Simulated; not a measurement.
# Pt3Sn3Pb3, a composed functional: a self-consistent calculation at fixed positions

Program: an electronic-structure code (development build), plane waves with its own PAW datasets. The cell is a known structure type with other elements put in, then strained and with its atoms displaced. It was generated, and needn't be a real material.

## Input

Lengths are in Å, energies in eV and positions fractional. Keys for the starting density, mixing and convergence are left out.

```yaml
crystal:
  lattice:
    - [8.154968, -0.00331, -0.01369]
    - [-4.08035, 6.959981, -0.015088]
    - [-0.006776, -0.012536, 3.953224]
  atoms:
    - { symbol: Pt, position: [0.334672, 0.688175, 0.979531] }
    - { symbol: Pt, position: [0.637055, 0.338247, 0.052275] }
    - { symbol: Sn, position: [0.582358, 0.993514, 0.503626] }
    - { symbol: Sn, position: [0.403728, 0.398806, 0.595125] }
    - { symbol: Sn, position: [0.004024, 0.597413, 0.491861] }
    - { symbol: Pb, position: [0.222564, 0.007041, 0.029155] }
    - { symbol: Pb, position: [0.751961, 0.781718, 0.063068] }
    - { symbol: Pb, position: [0.970439, 0.234453, 0.004877] }
    - { symbol: Pt, position: [0.064754, 0.041181, 0.493031] }
kpoints:
  mp_grid: { grid: [2, 2, 3], shift: [0, 0, 0] }
magnetization:
  spin_polarized: false
scf:
  occupations: { method: cold, width: 0.0688 }
hamiltonian:
  pseudopotentials: { kind: paw }
  xc: { exchange: pbe, correlation: pbe, exx: { coeff: 0.166 } }
basis:
  ecutwfc: 420
```

## Result

The hybrid ran on the mesh above. Its free energy and density were then corrected to a 3×3×5 mesh, by adding the change that a PBE run showed between the two meshes.

- Free energy: -91366.5867 eV per cell, -10151.8430 eV per atom (its zero depends on the PAW datasets)
- Valence electrons: 138
- k-points at the start of the run: 8
- Spin: not polarised

Electrons near each atom are the smooth valence density's integral over a sphere (radii in Å: Pt 1.40, Sn 1.40, Pb 1.40). The spheres may overlap, only waves up to 11 Å⁻¹ are summed, and the values aren't ionic charges.

| Atom | Electrons |
|---|---|
| Pt 1 | 16.79 |
| Pt 2 | 16.79 |
| Sn 3 | 12.03 |
| Sn 4 | 12.08 |
| Sn 5 | 11.99 |
| Pb 6 | 12.34 |
| Pb 7 | 11.99 |
| Pb 8 | 12.02 |
| Pt 9 | 17.35 |

Long-wave Fourier components of the smooth valence density, as its integral over the cell times exp(-iG·r), in electrons:

| h k l | d, Å | Re | Im |
|---|---|---|---|
| 1 -1 0 | 7.038 | 6.41 | -3.17 |
| 1 0 0 | 7.033 | 1.67 | -6.97 |
| 0 1 0 | 6.958 | 9.00 | -3.40 |
| 2 -1 0 | 4.077 | 12.3 | -4.76 |
| 1 -2 0 | 4.034 | 23.7 | 11.4 |
| 1 1 0 | 4.031 | 18.3 | -4.88 |
| 0 0 1 | 3.953 | 12.1 | -3.55 |
| 2 -2 0 | 3.519 | 6.73 | -10.8 |
| 2 0 0 | 3.517 | 8.94 | -9.81 |
| 0 2 0 | 3.479 | 3.50 | -1.93 |
| 1 0 -1 | 3.455 | -18.8 | 8.51 |
| 1 -1 1 | 3.447 | -12.5 | 4.05 |
| 0 1 -1 | 3.446 | -8.60 | 7.08 |
| 1 -1 -1 | 3.446 | -0.57 | 1.17 |

This state isn't known to be the ground state.
